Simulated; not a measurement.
# Er2Sb2, r2SCAN: a self-consistent calculation at fixed positions

Program: an electronic-structure code (development build), plane waves with its own PAW datasets. The cell is a known structure type with other elements put in, then strained and with its atoms displaced. It was generated, and needn't be a real material.

## Input

Lengths are in Å, energies in eV and positions fractional. Keys for the starting density, mixing and convergence are left out.

```yaml
crystal:
  lattice:
    - [4.423543, 0.000706, 0.000204]
    - [-2.21116, 3.829571, 0.00196]
    - [0.000266, 0.003107, 5.77259]
  atoms:
    - { symbol: Er, position: [0.973852, 0.000852, 0.030322] }
    - { symbol: Er, position: [0.986082, 0.982597, 0.531133] }
    - { symbol: Sb, position: [0.298879, 0.659611, 0.224042] }
    - { symbol: Sb, position: [0.645597, 0.318351, 0.716583] }
kpoints:
  mp_grid: { grid: [5, 5, 3], shift: [0.0, 0.0, 0.5] }
magnetization:
  spin_polarized: false
scf:
  occupations: { method: fermi_dirac }
  lower_state_search: standard
hamiltonian:
  pseudopotentials: { kind: paw }
  xc: r2scan
basis:
  ecutwfc: 500
```

## Result

- Free energy: -37192.8098 eV per cell, -9298.2025 eV per atom (its zero depends on the PAW datasets)
- Energy extrapolated to zero smearing: -37192.4835 eV per cell
- Valence electrons: 74
- k-points at the start of the run: 38
- Spin: not polarised

Electrons near each atom are the smooth valence density's integral over a sphere (radii in Å: Er 1.40, Sb 1.40). The spheres may overlap, only waves up to 11 Å⁻¹ are summed, and the values aren't ionic charges.

| Atom | Electrons |
|---|---|
| Er 1 | 20.29 |
| Er 2 | 20.32 |
| Sb 3 | 13.45 |
| Sb 4 | 13.46 |

Long-wave Fourier components of the smooth valence density, as its integral over the cell times exp(-iG·r), in electrons:

| h k l | d, Å | Re | Im |
|---|---|---|---|
| 0 0 1 | 5.773 | -0.57 | -0.01 |
| 1 0 0 | 3.831 | 23.3 | 2.45 |
| 1 -1 0 | 3.830 | 21.2 | 1.19 |
| 0 1 0 | 3.830 | 23.0 | 1.02 |
| 1 0 1 | 3.193 | -15.3 | -4.61 |
| 0 1 1 | 3.193 | 15.9 | 2.62 |
| 1 -1 -1 | 3.192 | -16.0 | 4.01 |
| 1 0 -1 | 3.191 | 16.5 | 0.79 |
| 1 -1 1 | 3.191 | 15.5 | 7.55 |
| 0 1 -1 | 3.190 | -15.7 | 0.19 |
| 0 0 2 | 2.886 | 10.1 | -17.0 |
| 0 1 2 | 2.306 | 27.8 | -5.18 |
| 1 0 2 | 2.306 | 28.8 | -2.48 |
| 1 -1 -2 | 2.306 | 29.1 | 8.34 |

This state isn't known to be the ground state.
